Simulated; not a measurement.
# Pd2Ag2Se2, a composed functional: a self-consistent calculation at fixed positions

Program: an electronic-structure code (development build), plane waves with its own PAW datasets. The cell is a known structure type with other elements put in, then strained and with its atoms displaced. It was generated, and needn't be a real material.

## Input

Lengths are in Å, energies in eV and positions fractional. Keys for the starting density, mixing and convergence are left out.

```yaml
crystal:
  lattice:
    - [4.232262, -0.012042, -0.024065]
    - [-0.011939, 4.218595, -0.008342]
    - [-0.036991, -0.012932, 6.479371]
  atoms:
    - { symbol: Pd, position: [0.191562, 0.802556, 0.144681], spin: 0.7 }
    - { symbol: Pd, position: [0.772085, 0.258634, 0.896225], spin: 0.7 }
    - { symbol: Ag, position: [0.18571, 0.227415, 0.434864] }
    - { symbol: Ag, position: [0.724884, 0.767475, 0.579017] }
    - { symbol: Se, position: [0.315333, 0.257871, 0.85601] }
    - { symbol: Se, position: [0.714026, 0.810806, 0.098741] }
  symmetry: { detect: false, time_reversal: true }
kpoints:
  mp_grid: { grid: [4, 4, 3], shift: [0, 0, 0] }
magnetization:
  spin_polarized: true
scf:
  occupations: { method: gaussian, width: 0.0968 }
hamiltonian:
  pseudopotentials: { kind: paw }
  xc: { preset: r2scan0, exx: 0.144 }
basis:
  ecutwfc: 500
```

## Result

- Free energy: -40128.3913 eV per cell, -6688.0652 eV per atom (its zero depends on the PAW datasets)
- Energy extrapolated to zero smearing: -40128.3906 eV per cell
- Valence electrons: 106
- k-points at the start of the run: 26
- Spin: collinear
- Total spin moment of the cell: about -0.1 μB

Electrons near each atom are the smooth valence density's integral over a sphere (radii in Å: Pd 1.40, Ag 1.40, Se 1.40). The spheres may overlap, only waves up to 11 Å⁻¹ are summed, and the values aren't ionic charges. The spin moments are the program's own, from other spheres that don't overlap.

| Atom | Electrons | Spin moment, μB |
|---|---|---|
| Pd 1 | 17.97 | -0.02 |
| Pd 2 | 18.21 | -0.04 |
| Ag 3 | 17.96 | 0.00 |
| Ag 4 | 17.88 | 0.00 |
| Se 5 | 16.07 | -0.02 |
| Se 6 | 15.96 | -0.01 |

Long-wave Fourier components of the smooth valence density, as its integral over the cell times exp(-iG·r), in electrons:

| h k l | d, Å | Re | Im |
|---|---|---|---|
| 0 0 1 | 6.479 | 12.7 | 1.35 |
| 1 0 0 | 4.232 | 2.69 | 2.48 |
| 0 1 0 | 4.218 | 11.9 | -1.54 |
| 1 0 -1 | 3.562 | 9.92 | 13.3 |
| 0 1 -1 | 3.542 | -19.2 | 6.22 |
| 0 1 1 | 3.529 | 23.3 | -7.47 |
| 1 0 1 | 3.525 | -17.7 | -2.96 |
| 0 0 2 | 3.240 | 17.5 | -1.15 |
| 1 -1 0 | 2.996 | 22.9 | 2.40 |
| 1 1 0 | 2.979 | -20.6 | -2.39 |
| 1 -1 -1 | 2.725 | -21.2 | -10.1 |
| 1 1 -1 | 2.718 | 24.0 | 13.8 |
| 1 -1 1 | 2.714 | -21.3 | -3.01 |
| 1 1 1 | 2.696 | 17.3 | 3.80 |

This state isn't known to be the ground state.
